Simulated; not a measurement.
# AgHN2, PBE: a self-consistent calculation at fixed positions

Program: an electronic-structure code (development build), plane waves with its own PAW datasets. The cell is a known structure type with other elements put in, at an estimated volume. It was generated, and needn't be a real material.

## Input

Lengths are in Å, energies in eV and positions fractional. Keys for the starting density, mixing and convergence are left out.

```yaml
crystal:
  lattice:
    - [3.354671, 0.0, 0.0]
    - [-1.677336, 2.905235, 0.0]
    - [0.0, -1.93682, 4.608607]
  atoms:
    - { symbol: Ag, position: [0.0, 0.0, 0.0] }
    - { symbol: H, position: [0.5, 0.0, 0.5] }
    - { symbol: "N", position: [0.4175, 0.835, 0.2525] }
    - { symbol: "N", position: [0.5825, 0.165, 0.7475] }
kpoints:
  mp_grid: { grid: [6, 7, 4], shift: [0.5, 0.5, 0.0] }
magnetization:
  spin_polarized: false
scf:
  occupations: { method: fermi_dirac, width: 0.0707 }
  lower_state_search: "off"
hamiltonian:
  pseudopotentials: { kind: paw }
  xc: pbe
basis:
  ecutwfc: 420
```

## Result

- Free energy: -8368.4531 eV per cell, -2092.1133 eV per atom (its zero depends on the PAW datasets)
- Energy extrapolated to zero smearing: -8368.4387 eV per cell
- Valence electrons: 30
- k-points at the start of the run: 84
- Spin: not polarised

Electrons near each atom are the smooth valence density's integral over a sphere (radii in Å: Ag 1.40, H 0.66, N 1.02). The spheres may overlap, only waves up to 11 Å⁻¹ are summed, and the values aren't ionic charges.

| Atom | Electrons |
|---|---|
| Ag 1 | 18.09 |
| H 2 | 1.02 |
| N 3 | 4.66 |
| N 4 | 4.66 |

Long-wave Fourier components of the smooth valence density, as its integral over the cell times exp(-iG·r), in electrons:

| h k l | d, Å | Re | Im |
|---|---|---|---|
| 0 0 1 | 4.609 | 14.7 | 0.00 |
| 0 1 -1 | 2.843 | 5.99 | 0.00 |
| 1 -1 0 | 2.843 | 5.99 | 0.00 |
| 1 0 0 | 2.843 | 5.99 | 0.00 |
| 0 1 0 | 2.678 | 15.0 | 0.00 |
| 1 0 -1 | 2.678 | 15.0 | 0.00 |
| 1 -1 1 | 2.678 | 15.0 | 0.00 |
| 0 0 2 | 2.304 | 5.28 | 0.00 |
| 0 1 -2 | 2.224 | 7.66 | 0.00 |
| 1 0 1 | 2.224 | 7.66 | 0.00 |
| 1 -1 -1 | 2.224 | 7.66 | 0.00 |
| 0 1 1 | 2.003 | 11.4 | 0.00 |
| 1 0 -2 | 2.003 | 11.4 | 0.00 |
| 1 -1 2 | 2.003 | 11.4 | 0.00 |

This state isn't known to be the ground state.
